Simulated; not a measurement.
# Si2ErNi2, a composed functional: a self-consistent calculation at fixed positions

Program: an electronic-structure code (development build), plane waves with its own PAW datasets. The cell is a known structure type with other elements put in, at an estimated volume. It was generated, and needn't be a real material.

## Input

Lengths are in Å, energies in eV and positions fractional. Keys for the starting density, mixing and convergence are left out.

```yaml
crystal:
  lattice:
    - [0.0, 4.14019, 0.0]
    - [4.14019, 0.0, 0.0]
    - [2.070095, 2.070095, -4.743448]
  atoms:
    - { symbol: Si, position: [0.375, 0.375, 0.25] }
    - { symbol: Si, position: [0.625, 0.625, 0.75] }
    - { symbol: Er, position: [0.0, 0.0, 0.0] }
    - { symbol: Ni, position: [0.75, 0.25, 0.5] }
    - { symbol: Ni, position: [0.25, 0.75, 0.5] }
kpoints:
  mp_grid: { grid: [5, 5, 4], shift: [0.0, 0.0, 0.0] }
magnetization:
  spin_polarized: false
scf:
  occupations: { method: fermi_dirac }
  lower_state_search: "off"
hamiltonian:
  pseudopotentials: { kind: paw }
  xc:
    exchange: { pbe: { weight: 1.0, kappa: 1.018, mu: 0.158 } }
    correlation: pbe
basis:
  ecutwfc: 420
```

## Result

- Free energy: -24896.0912 eV per cell, -4979.2182 eV per atom (its zero depends on the PAW datasets)
- Energy extrapolated to zero smearing: -24895.7720 eV per cell
- Valence electrons: 66
- k-points at the start of the run: 33
- Spin: not polarised

Electrons near each atom are the smooth valence density's integral over a sphere (radii in Å: Si 1.40, Er 1.40, Ni 1.38). The spheres may overlap, only waves up to 11 Å⁻¹ are summed, and the values aren't ionic charges.

| Atom | Electrons |
|---|---|
| Si 1 | 3.55 |
| Si 2 | 3.55 |
| Er 3 | 20.00 |
| Ni 4 | 17.75 |
| Ni 5 | 17.75 |

Long-wave Fourier components of the smooth valence density, as its integral over the cell times exp(-iG·r), in electrons:

| h k l | d, Å | Re | Im |
|---|---|---|---|
| 0 0 1 | 4.743 | -13.8 | 0.00 |
| 0 1 0 | 3.795 | 14.0 | 0.00 |
| 0 1 1 | 3.795 | 14.0 | 0.00 |
| 1 0 0 | 3.795 | 14.0 | 0.00 |
| 1 0 1 | 3.795 | 14.0 | 0.00 |
| 1 1 1 | 2.928 | -10.7 | 0.00 |
| 1 -1 0 | 2.928 | -10.7 | 0.00 |
| 0 1 2 | 2.513 | 13.5 | 0.00 |
| 0 1 -1 | 2.513 | 13.5 | 0.00 |
| 1 0 2 | 2.513 | 13.5 | 0.00 |
| 1 0 -1 | 2.513 | 13.5 | 0.00 |
| 1 1 0 | 2.491 | 37.2 | 0.00 |
| 1 1 2 | 2.491 | 37.2 | 0.00 |
| 1 -1 1 | 2.491 | 37.2 | 0.00 |

This state isn't known to be the ground state.
